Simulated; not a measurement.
# KS2Sb, a composed functional: a self-consistent calculation at fixed positions

Program: an electronic-structure code (development build), plane waves with its own PAW datasets. The cell is a slab in vacuum. It was generated, and needn't be a real material.

## Input

Lengths are in Å, energies in eV and positions fractional. Keys for the starting density, mixing and convergence are left out.

```yaml
crystal:
  lattice:
    - [8.976186, 0.0, 0.0]
    - [-0.752089, 3.679369, 0.0]
    - [0.0, 0.0, 19.64116765]
  atoms:
    - { symbol: K, position: [0.547651, 0.0804, 0.56723551] }
    - { symbol: S, position: [0.79895, 0.29377, 0.4327645] }
    - { symbol: S, position: [0.298128, 0.489998, 0.52901891] }
    - { symbol: Sb, position: [0.036253, 0.852681, 0.49090312] }
kpoints:
  mp_grid: { grid: [2, 5, 1], shift: [0.0, 0.5, 0.0] }
magnetization:
  spin_polarized: false
scf:
  occupations: { method: fermi_dirac }
  lower_state_search: "off"
hamiltonian:
  pseudopotentials: { kind: paw }
  xc: { exchange: { slater: 0.64, rpw86: 0.36 }, correlation: pbe }
efield:
  axis: 3
  dipole_correction: true
basis:
  ecutwfc: 420
```

## Result

- Free energy: -9624.1834 eV per cell, -2406.0458 eV per atom (its zero depends on the PAW datasets)
- Energy extrapolated to zero smearing: -9624.1289 eV per cell
- Valence electrons: 36
- k-points at the start of the run: 6
- Spin: not polarised

Electrons near each atom are the smooth valence density's integral over a sphere (radii in Å: K 1.40, S 1.32, Sb 1.40). The spheres may overlap, only waves up to 11 Å⁻¹ are summed, and the values aren't ionic charges.

| Atom | Electrons |
|---|---|
| K 1 | 7.83 |
| S 2 | 4.90 |
| S 3 | 5.03 |
| Sb 4 | 12.66 |

Long-wave Fourier components of the smooth valence density, as its integral over the cell times exp(-iG·r), in electrons:

| h k l | d, Å | Re | Im |
|---|---|---|---|
| 0 0 1 | 19.641 | -34.0 | 1.29 |
| 0 0 2 | 9.821 | 28.5 | -2.35 |
| 1 0 0 | 8.794 | 5.74 | -0.91 |
| 1 0 1 | 8.027 | -4.07 | -3.33 |
| 1 0 -1 | 8.027 | -8.23 | 6.17 |
| 1 0 2 | 6.551 | 3.66 | 5.69 |
| 1 0 -2 | 6.551 | 10.9 | -11.2 |
| 0 0 3 | 6.547 | -21.1 | 2.94 |
| 1 0 3 | 5.252 | -4.52 | -6.02 |
| 1 0 -3 | 5.252 | -13.0 | 14.9 |
| 0 0 4 | 4.910 | 13.6 | -2.91 |
| 2 0 0 | 4.397 | 8.56 | -3.63 |
| 2 0 1 | 4.291 | -6.62 | 5.87 |
| 2 0 -1 | 4.291 | -10.1 | 1.27 |

This state isn't known to be the ground state.
